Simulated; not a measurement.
# Cu2Se2, PBE: a self-consistent calculation at fixed positions

Program: an electronic-structure code (development build), plane waves with its own PAW datasets. The cell is a known structure type with other elements put in, then strained and with its atoms displaced. It was generated, and needn't be a real material.

## Input

Lengths are in Å, energies in eV and positions fractional. Keys for the starting density, mixing and convergence are left out.

```yaml
crystal:
  lattice:
    - [2.917692, 0.042021, 0.003809]
    - [0.054501, 3.762033, 0.032698]
    - [0.008397, 0.055584, 6.488435]
  atoms:
    - { symbol: Cu, position: [0.271456, 0.748111, 0.445042] }
    - { symbol: Cu, position: [0.754984, 0.256491, 0.551429] }
    - { symbol: Se, position: [0.228767, 0.256662, 0.233644] }
    - { symbol: Se, position: [0.753094, 0.75053, 0.785181] }
kpoints:
  mp_grid: { grid: [6, 5, 3], shift: [0.0, 0.5, 0.0] }
magnetization:
  spin_polarized: false
scf:
  occupations: { method: fermi_dirac }
  lower_state_search: "off"
hamiltonian:
  pseudopotentials: { kind: paw }
  xc: pbe
basis:
  ecutwfc: 420
```

## Result

- Free energy: -24188.4173 eV per cell, -6047.1043 eV per atom (its zero depends on the PAW datasets)
- Energy extrapolated to zero smearing: -24188.3792 eV per cell
- Valence electrons: 70
- k-points at the start of the run: 46
- Spin: not polarised

Electrons near each atom are the smooth valence density's integral over a sphere (radii in Å: Cu 1.40, Se 1.40). The spheres may overlap, only waves up to 11 Å⁻¹ are summed, and the values aren't ionic charges.

| Atom | Electrons |
|---|---|
| Cu 1 | 18.94 |
| Cu 2 | 18.92 |
| Se 3 | 15.08 |
| Se 4 | 14.96 |

Long-wave Fourier components of the smooth valence density, as the integral over the cell of the density times exp(-iG·r), in electrons:

| h k l | d, Å | Re | Im |
|---|---|---|---|
| 0 0 1 | 6.488 | -28.9 | -0.65 |
| 0 1 0 | 3.760 | -1.31 | 0.02 |
| 0 1 1 | 3.278 | -11.8 | 1.80 |
| 0 0 2 | 3.244 | 2.21 | 3.08 |
| 0 1 -1 | 3.229 | 13.1 | 1.04 |
| 1 0 0 | 2.917 | 0.14 | 0.22 |
| 1 0 1 | 2.663 | -27.1 | 0.59 |
| 1 0 -1 | 2.658 | 30.1 | 1.33 |
| 0 1 2 | 2.477 | -22.4 | 0.66 |
| 0 1 -2 | 2.436 | 21.8 | 0.03 |
| 1 1 0 | 2.338 | 7.29 | -3.10 |
| 1 -1 0 | 2.273 | -7.35 | 3.10 |
| 1 1 1 | 2.208 | -26.9 | 2.10 |
| 1 1 -1 | 2.191 | -24.4 | 2.31 |

This state isn't known to be the ground state.
